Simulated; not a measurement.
# Pr2Si2O8, a composed functional: a self-consistent calculation at fixed positions

Program: an electronic-structure code (development build), plane waves with its own PAW datasets. The cell is a known structure type with other elements put in, at an estimated volume. It was generated, and needn't be a real material.

## Input

Lengths are in Å, energies in eV and positions fractional. Keys for the starting density, mixing and convergence are left out.

```yaml
crystal:
  lattice:
    - [-3.64017523, 3.64017523, 3.25924458]
    - [3.64017523, -3.64017523, 3.25924458]
    - [3.64017523, 3.64017523, -3.25924458]
  atoms:
    - { symbol: Pr, position: [0.0, 0.0, 0.0] }
    - { symbol: Pr, position: [0.75, 0.25, 0.5] }
    - { symbol: Si, position: [0.5, 0.5, 0.0] }
    - { symbol: Si, position: [0.25, 0.75, 0.5] }
    - { symbol: O, position: [0.527, 0.347, 0.18] }
    - { symbol: O, position: [0.097, 0.417, 0.32] }
    - { symbol: O, position: [0.167, 0.347, 0.82] }
    - { symbol: O, position: [0.097, 0.777, 0.68] }
    - { symbol: O, position: [0.223, 0.903, 0.32] }
    - { symbol: O, position: [0.653, 0.473, 0.82] }
    - { symbol: O, position: [0.583, 0.903, 0.68] }
    - { symbol: O, position: [0.653, 0.833, 0.18] }
kpoints:
  mp_grid: { grid: [4, 4, 4], shift: [0.5, 0.5, 0.5] }
magnetization:
  spin_polarized: false
scf:
  occupations: { method: cold, width: 0.2425 }
  lower_state_search: "off"
hamiltonian:
  pseudopotentials: { kind: paw }
  xc: { exchange: { pbe: 0.34, b88: 0.66 }, correlation: pbe }
basis:
  ecutwfc: 420
```

## Result

- Free energy: -19738.1680 eV per cell, -1644.8473 eV per atom (its zero depends on the PAW datasets)
- Energy extrapolated to zero smearing: -19738.0307 eV per cell
- Valence electrons: 82
- k-points at the start of the run: 11
- Spin: not polarised

Electrons near each atom are the smooth valence density's integral over a sphere (radii in Å: Pr 1.40, Si 1.40, O 0.95). The spheres may overlap, only waves up to 11 Å⁻¹ are summed, and the values aren't ionic charges.

| Atom | Electrons |
|---|---|
| Pr 1 | 10.19 |
| Pr 2 | 10.19 |
| Si 3 | 6.91 |
| Si 4 | 6.91 |
| O 5 | 5.75 |
| O 6 | 5.75 |
| O 7 | 5.75 |
| O 8 | 5.75 |
| O 9 | 5.75 |
| O 10 | 5.75 |
| O 11 | 5.75 |
| O 12 | 5.75 |

Long-wave Fourier components of the smooth valence density, as its integral over the cell times exp(-iG·r), in electrons:

| h k l | d, Å | Re | Im |
|---|---|---|---|
| 0 1 0 | 4.856 | 2.84 | -2.84 |
| 0 1 -1 | 4.856 | 2.84 | 2.84 |
| 1 0 0 | 4.856 | 2.84 | 2.84 |
| 1 0 -1 | 4.856 | 2.84 | -2.84 |
| 1 -1 1 | 3.640 | 23.9 | 0.00 |
| 1 -1 -1 | 3.640 | 23.9 | 0.00 |
| 2 -1 0 | 2.913 | -2.20 | 2.20 |
| 2 -1 -1 | 2.913 | -2.20 | -2.20 |
| 0 1 1 | 2.913 | -2.20 | -2.20 |
| 0 1 -2 | 2.913 | -2.20 | 2.20 |
| 1 0 1 | 2.913 | -2.20 | 2.20 |
| 1 0 -2 | 2.913 | -2.20 | -2.20 |
| 1 -2 0 | 2.913 | -2.20 | 2.20 |
| 1 -2 1 | 2.913 | -2.20 | -2.20 |

This state isn't known to be the ground state.
